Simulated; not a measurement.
# PdCs2I6, PBE: a self-consistent calculation at fixed positions

Program: an electronic-structure code (development build), plane waves with its own PAW datasets. The cell is strained, with displaced atoms. It was generated, and needn't be a real material.

## Input

Lengths are in Å, energies in eV and positions fractional. Keys for the starting density, mixing and convergence are left out.

```yaml
crystal:
  lattice:
    - [0.035887, 5.797763, 5.829253]
    - [5.872382, -0.024551, 5.88969]
    - [5.810695, 5.796513, 0.037136]
  atoms:
    - { symbol: Pd, position: [0.995782, 0.999497, 0.00394] }
    - { symbol: Cs, position: [0.256231, 0.250049, 0.235849] }
    - { symbol: Cs, position: [0.745177, 0.752854, 0.762822] }
    - { symbol: I, position: [0.753096, 0.234209, 0.247215] }
    - { symbol: I, position: [0.235995, 0.761715, 0.244101] }
    - { symbol: I, position: [0.236399, 0.763131, 0.76244] }
    - { symbol: I, position: [0.75418, 0.245268, 0.770792] }
    - { symbol: I, position: [0.241033, 0.231498, 0.756673] }
    - { symbol: I, position: [0.775737, 0.757698, 0.232046] }
kpoints:
  mp_grid: { grid: [3, 3, 3], shift: [0.0, 0.0, 0.5] }
magnetization:
  spin_polarized: false
scf:
  occupations: { method: fermi_dirac }
  lower_state_search: "off"
hamiltonian:
  pseudopotentials: { kind: paw }
  xc: pbe
basis:
  ecutwfc: 420
```

## Result

- Free energy: -63399.0279 eV per cell, -7044.3364 eV per atom (its zero depends on the PAW datasets)
- Energy extrapolated to zero smearing: -63398.9833 eV per cell
- Valence electrons: 138
- k-points at the start of the run: 14
- Spin: not polarised

Electrons near each atom are the smooth valence density's integral over a sphere (radii in Å: Pd 1.40, Cs 1.40, I 1.40). The spheres may overlap, only waves up to 11 Å⁻¹ are summed, and the values aren't ionic charges.

| Atom | Electrons |
|---|---|
| Pd 1 | 17.13 |
| Cs 2 | 6.68 |
| Cs 3 | 6.68 |
| I 4 | 15.04 |
| I 5 | 15.04 |
| I 6 | 15.04 |
| I 7 | 15.05 |
| I 8 | 15.05 |
| I 9 | 15.05 |

Long-wave Fourier components of the smooth valence density, as its integral over the cell times exp(-iG·r), in electrons:

| h k l | d, Å | Re | Im |
|---|---|---|---|
| 0 1 0 | 6.782 | 23.3 | 0.12 |
| 1 1 1 | 6.744 | 24.3 | 0.06 |
| 1 0 0 | 6.689 | 22.4 | 0.35 |
| 0 0 1 | 6.687 | 23.8 | -0.47 |
| 1 1 0 | 5.840 | 32.4 | 2.65 |
| 0 1 1 | 5.823 | 32.1 | 0.38 |
| 1 0 1 | 5.809 | 32.2 | 0.07 |
| 1 2 1 | 4.159 | -0.95 | -3.32 |
| 0 1 -1 | 4.127 | -1.33 | 0.65 |
| 1 -1 0 | 4.122 | -1.48 | -3.74 |
| 2 1 1 | 4.111 | -0.97 | 2.47 |
| 1 1 2 | 4.104 | -1.29 | 3.56 |
| 1 0 -1 | 4.090 | -1.32 | 3.17 |
| 1 2 0 | 3.541 | 10.9 | 0.45 |

This state isn't known to be the ground state.
